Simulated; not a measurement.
# N8Zn8Li8, PBE: a self-consistent calculation at fixed positions

Program: an electronic-structure code (development build), plane waves with its own PAW datasets. The cell is a crystal's, with a point defect. It was generated, and needn't be a real material.

## Input

Lengths are in Å, energies in eV and positions fractional. Keys for the starting density, mixing and convergence are left out.

```yaml
crystal:
  lattice:
    - [0.053091, 4.782697, 4.829736]
    - [5.039146, -0.032983, 4.91581]
    - [4.914422, 0.01444, -4.791086]
  atoms:
    - { symbol: "N", position: [0.966173, 0.018349, 0.949197] }
    - { symbol: "N", position: [0.013431, 0.512357, 0.011243] }
    - { symbol: Zn, position: [0.529116, 0.986504, 0.059144] }
    - { symbol: "N", position: [0.993986, 0.022507, 0.497625] }
    - { symbol: "N", position: [0.494586, 0.506743, 0.989643] }
    - { symbol: "N", position: [0.991157, 0.485067, 0.517796] }
    - { symbol: "N", position: [0.496738, 0.994876, 0.476546] }
    - { symbol: "N", position: [0.478032, 0.504976, 0.487526] }
    - { symbol: Zn, position: [0.710054, 0.379647, 0.35615] }
    - { symbol: "N", position: [0.764608, 0.880194, 0.385169] }
    - { symbol: Zn, position: [0.233996, 0.402206, 0.360872] }
    - { symbol: Zn, position: [0.761288, 0.359164, 0.89966] }
    - { symbol: Zn, position: [0.280987, 0.861528, 0.393378] }
    - { symbol: Zn, position: [0.751974, 0.874698, 0.881823] }
    - { symbol: Zn, position: [0.254378, 0.386382, 0.881388] }
    - { symbol: Zn, position: [0.243359, 0.892909, 0.871213] }
    - { symbol: Li, position: [0.264579, 0.127592, 0.162484] }
    - { symbol: Li, position: [0.256897, 0.619644, 0.097579] }
    - { symbol: Li, position: [0.72321, 0.14867, 0.101209] }
    - { symbol: Li, position: [0.260073, 0.143297, 0.626901] }
    - { symbol: Li, position: [0.71615, 0.647103, 0.104803] }
    - { symbol: Li, position: [0.241693, 0.648563, 0.597857] }
    - { symbol: Li, position: [0.77054, 0.132114, 0.618352] }
    - { symbol: Li, position: [0.701364, 0.622053, 0.612645] }
kpoints:
  mp_grid: { grid: [4, 3, 3], shift: [0.0, 0.5, 0.5] }
magnetization:
  spin_polarized: false
scf:
  occupations: { method: methfessel_paxton, width: 0.0501 }
  lower_state_search: "off"
hamiltonian:
  pseudopotentials: { kind: paw }
  xc: pbe
basis:
  ecutwfc: 420
```

## Result

- Free energy: -31255.9206 eV per cell, -1302.3300 eV per atom (its zero depends on the PAW datasets)
- Energy extrapolated to zero smearing: -31255.9202 eV per cell
- Valence electrons: 160
- k-points at the start of the run: 19
- Spin: not polarised

Electrons near each atom are the smooth valence density's integral over a sphere (radii in Å: N 1.02, Zn 1.40, Li 1.40). The spheres may overlap, only waves up to 11 Å⁻¹ are summed, and the values aren't ionic charges.

| Atom | Electrons |
|---|---|
| N 1 | 4.85 |
| N 2 | 4.84 |
| Zn 3 | 12.49 |
| N 4 | 4.75 |
| N 5 | 4.90 |
| N 6 | 4.69 |
| N 7 | 4.74 |
| N 8 | 4.92 |
| Zn 9 | 11.85 |
| N 10 | 4.53 |
| Zn 11 | 11.82 |
| Zn 12 | 11.68 |
| Zn 13 | 11.69 |
| Zn 14 | 11.75 |
| Zn 15 | 11.91 |
| Zn 16 | 11.90 |
| Li 17 | 4.22 |
| Li 18 | 4.02 |
| Li 19 | 3.92 |
| Li 20 | 3.68 |
| Li 21 | 3.88 |
| Li 22 | 3.67 |
| Li 23 | 4.13 |
| Li 24 | 3.86 |

Long-wave Fourier components of the smooth valence density, as the integral over the cell of the density times exp(-iG·r), in electrons:

| h k l | d, Å | Re | Im |
|---|---|---|---|
| 0 1 0 | 5.704 | 0.67 | -3.33 |
| 1 1 0 | 5.652 | 1.05 | -1.22 |
| 0 0 1 | 5.596 | 11.6 | -0.73 |
| 1 0 -1 | 5.573 | -0.93 | 0.20 |
| 0 1 1 | 4.976 | 4.07 | 4.48 |
| 1 1 -1 | 4.852 | -8.04 | 3.73 |
| 1 0 0 | 4.806 | -9.59 | -4.29 |
| 1 2 0 | 3.519 | -0.48 | -8.03 |
| 1 -1 -1 | 3.463 | 0.14 | -3.87 |
| 1 1 1 | 3.451 | -9.39 | 7.36 |
| 0 1 -1 | 3.431 | 9.35 | -3.98 |
| 1 0 -2 | 3.431 | -10.2 | -0.72 |
| 2 1 -1 | 3.398 | 0.16 | -2.41 |
| 0 2 1 | 3.011 | 2.55 | 2.56 |

This state isn't known to be the ground state.
